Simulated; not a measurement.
# Be2B2, PBE: a self-consistent calculation at fixed positions

Program: an electronic-structure code (development build), plane waves with its own PAW datasets. The cell is a known structure type with other elements put in, at an estimated volume. It was generated, and needn't be a real material.

## Input

Lengths are in Å, energies in eV and positions fractional. Keys for the starting density, mixing and convergence are left out.

```yaml
crystal:
  lattice:
    - [2.658632, 0.0, 0.0]
    - [-1.329316, 2.302444, 0.0]
    - [0.0, 0.0, 4.317402]
  atoms:
    - { symbol: Be, position: [0.33333, 0.66667, 0.0] }
    - { symbol: Be, position: [0.66666, 0.33333, 0.5] }
    - { symbol: B, position: [0.33333, 0.66667, 0.3775] }
    - { symbol: B, position: [0.66666, 0.33333, 0.8775] }
kpoints:
  mp_grid: { grid: [8, 8, 4], shift: [0.0, 0.0, 0.0] }
magnetization:
  spin_polarized: false
scf:
  occupations: { method: cold, width: 0.0269 }
  lower_state_search: "off"
hamiltonian:
  pseudopotentials: { kind: paw }
  xc: pbe
basis:
  ecutwfc: 420
```

## Result

- Free energy: -487.0795 eV per cell, -121.7699 eV per atom (its zero depends on the PAW datasets)
- Energy extrapolated to zero smearing: -487.0797 eV per cell
- Valence electrons: 10
- k-points at the start of the run: 30
- Spin: not polarised

Electrons near each atom are the smooth valence density's integral over a sphere (radii in Å: Be 1.31, B 1.15). The spheres may overlap, only waves up to 11 Å⁻¹ are summed, and the values aren't ionic charges.

| Atom | Electrons |
|---|---|
| Be 1 | 3.76 |
| Be 2 | 3.76 |
| B 3 | 3.27 |
| B 4 | 3.27 |

Long-wave Fourier components of the smooth valence density, as its integral over the cell times exp(-iG·r), in electrons:

| h k l | d, Å | Re | Im |
|---|---|---|---|
| 0 1 0 | 2.302 | -1.09 | 0.00 |
| 1 0 0 | 2.302 | -1.09 | 0.00 |
| 1 -1 0 | 2.302 | -1.09 | 0.00 |
| 0 0 2 | 2.159 | 0.44 | 1.40 |
| 0 1 1 | 2.032 | 0.68 | -0.46 |
| 0 1 -1 | 2.032 | -0.68 | -0.46 |
| 1 0 1 | 2.032 | -0.68 | 0.46 |
| 1 0 -1 | 2.032 | 0.68 | 0.46 |
| 1 -1 1 | 2.032 | 0.68 | -0.46 |
| 1 -1 -1 | 2.032 | -0.68 | -0.46 |
| 0 1 2 | 1.575 | 0.05 | -0.12 |
| 0 1 -2 | 1.575 | 0.05 | 0.12 |
| 1 0 2 | 1.575 | 0.05 | -0.12 |
| 1 0 -2 | 1.575 | 0.05 | 0.12 |

This state isn't known to be the ground state.
